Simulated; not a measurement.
# Ag2InTe3Ga2, r2SCAN: a self-consistent calculation at fixed positions

Program: an electronic-structure code (development build), plane waves with its own PAW datasets. The cell is a crystal's, with a point defect. It was generated, and needn't be a real material.

## Input

Lengths are in Å, energies in eV and positions fractional. Keys for the starting density, mixing and convergence are left out.

```yaml
crystal:
  lattice:
    - [0.006428, 6.224561, -0.050488]
    - [6.24521, 0.006428, 0.002678]
    - [3.123276, 3.163429, -5.947041]
  atoms:
    - { symbol: Ag, position: [0.989199, 0.967324, 0.023295] }
    - { symbol: Ag, position: [0.745146, 0.246473, 0.502356] }
    - { symbol: In, position: [0.356896, 0.386604, 0.766082] }
    - { symbol: Te, position: [0.604971, 0.125028, 0.265971] }
    - { symbol: Te, position: [0.882592, 0.911606, 0.742808] }
    - { symbol: Te, position: [0.128001, 0.59877, 0.285815] }
    - { symbol: Ga, position: [0.472077, 0.484644, 0.005588] }
    - { symbol: Ga, position: [0.243369, 0.69619, 0.550174] }
kpoints:
  mp_grid: { grid: [4, 3, 3], shift: [0.0, 0.0, 0.5] }
magnetization:
  spin_polarized: false
scf:
  occupations: { method: fermi_dirac, width: 0.0132 }
  lower_state_search: "off"
hamiltonian:
  pseudopotentials: { kind: paw }
  xc: r2scan
basis:
  ecutwfc: 500
```

## Result

- Free energy: -49384.2880 eV per cell, -6173.0360 eV per atom (its zero depends on the PAW datasets)
- Energy extrapolated to zero smearing: -49384.2854 eV per cell
- Valence electrons: 125
- k-points at the start of the run: 19
- Spin: not polarised

Electrons near each atom are the smooth valence density's integral over a sphere (radii in Å: Ag 1.40, In 1.40, Te 1.40, Ga 1.40). The spheres may overlap, only waves up to 11 Å⁻¹ are summed, and the values aren't ionic charges.

| Atom | Electrons |
|---|---|
| Ag 1 | 18.13 |
| Ag 2 | 18.27 |
| In 3 | 11.68 |
| Te 4 | 14.17 |
| Te 5 | 14.18 |
| Te 6 | 14.25 |
| Ga 7 | 12.00 |
| Ga 8 | 12.13 |

Long-wave Fourier components of the smooth valence density, as its integral over the cell times exp(-iG·r), in electrons:

| h k l | d, Å | Re | Im |
|---|---|---|---|
| 0 0 1 | 5.923 | -3.51 | -1.31 |
| 1 0 1 | 5.547 | 4.69 | -3.82 |
| 0 1 0 | 5.526 | 3.38 | -5.27 |
| 0 1 1 | 5.522 | 3.66 | 8.18 |
| 1 0 0 | 5.473 | 7.19 | 3.48 |
| 1 1 1 | 4.413 | 2.30 | 5.92 |
| 1 -1 0 | 4.404 | -2.18 | 6.39 |
| 1 1 2 | 3.557 | 39.9 | -40.3 |
| 1 -1 1 | 3.555 | 46.2 | 30.2 |
| 1 1 0 | 3.520 | 45.7 | 50.7 |
| 1 -1 -1 | 3.514 | 54.1 | -38.0 |
| 1 0 2 | 3.359 | 1.23 | 1.30 |
| 0 1 -1 | 3.339 | 10.2 | 4.65 |
| 0 1 2 | 3.336 | 4.92 | -8.49 |

This state isn't known to be the ground state.
